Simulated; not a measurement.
# Se8Cm4, PBEsol: a self-consistent calculation at fixed positions

Program: an electronic-structure code (development build), plane waves with its own PAW datasets. The cell is a crystal's, with a point defect. It was generated, and needn't be a real material.

## Input

Lengths are in Å, energies in eV and positions fractional. Keys for the starting density, mixing and convergence are left out.

```yaml
crystal:
  lattice:
    - [8.330034, 0.011013, 0.084318]
    - [0.005507, 4.067017, 0.050485]
    - [4.251157, 0.108658, 8.342267]
  atoms:
    - { symbol: Se, position: [0.984988, 0.003919, 0.003234] }
    - { symbol: Se, position: [0.515462, 0.979086, 0.006401] }
    - { symbol: Se, position: [0.260658, 0.540911, 0.008686] }
    - { symbol: Se, position: [0.746533, 0.502934, 0.990793] }
    - { symbol: Se, position: [0.444946, 0.951739, 0.639291] }
    - { symbol: Se, position: [0.945305, 0.021103, 0.608367] }
    - { symbol: Cm, position: [0.300841, 0.518931, 0.363115] }
    - { symbol: Se, position: [0.820185, 0.509319, 0.358806] }
    - { symbol: Se, position: [0.095789, 0.01579, 0.27974] }
    - { symbol: Cm, position: [0.616332, 0.971716, 0.250343] }
    - { symbol: Cm, position: [0.139539, 0.479335, 0.732824] }
    - { symbol: Cm, position: [0.635212, 0.539004, 0.720279] }
kpoints:
  mp_grid: { grid: [3, 5, 2], shift: [0.5, 0.0, 0.0] }
magnetization:
  spin_polarized: false
scf:
  occupations: { method: fermi_dirac }
  lower_state_search: "off"
hamiltonian:
  pseudopotentials: { kind: paw }
  xc: pbesol
basis:
  ecutwfc: 420
```

## Result

- Free energy: -107362.7579 eV per cell, -8946.8965 eV per atom (its zero depends on the PAW datasets)
- Energy extrapolated to zero smearing: -107361.6654 eV per cell
- Valence electrons: 200
- k-points at the start of the run: 16
- Spin: not polarised

Electrons near each atom are the smooth valence density's integral over a sphere (radii in Å: Se 1.40, Cm 1.40). The spheres may overlap, only waves up to 11 Å⁻¹ are summed, and the values aren't ionic charges.

| Atom | Electrons |
|---|---|
| Se 1 | 14.92 |
| Se 2 | 14.98 |
| Se 3 | 14.82 |
| Se 4 | 14.99 |
| Se 5 | 15.05 |
| Se 6 | 14.94 |
| Cm 7 | 15.57 |
| Se 8 | 14.89 |
| Se 9 | 14.84 |
| Cm 10 | 15.62 |
| Cm 11 | 15.51 |
| Cm 12 | 15.52 |

Long-wave Fourier components of the smooth valence density, as its integral over the cell times exp(-iG·r), in electrons:

| h k l | d, Å | Re | Im |
|---|---|---|---|
| 0 0 1 | 8.297 | 11.1 | -2.75 |
| 1 0 1 | 7.505 | -4.39 | 1.03 |
| 1 0 0 | 7.383 | 0.14 | 3.15 |
| 1 0 2 | 4.652 | 4.84 | 10.0 |
| 1 0 -1 | 4.565 | -5.89 | 6.87 |
| 2 0 1 | 4.164 | -0.68 | 1.54 |
| 0 0 2 | 4.148 | -1.50 | -4.20 |
| 0 1 0 | 4.066 | 0.70 | 11.6 |
| 2 0 2 | 3.753 | -2.17 | 8.01 |
| 2 0 0 | 3.692 | 3.52 | -12.7 |
| 0 1 1 | 3.688 | -0.64 | -9.74 |
| 0 1 -1 | 3.616 | 0.03 | 13.4 |
| 1 1 1 | 3.595 | 5.03 | 3.47 |
| 1 -1 0 | 3.575 | 1.67 | 15.1 |

This state isn't known to be the ground state.
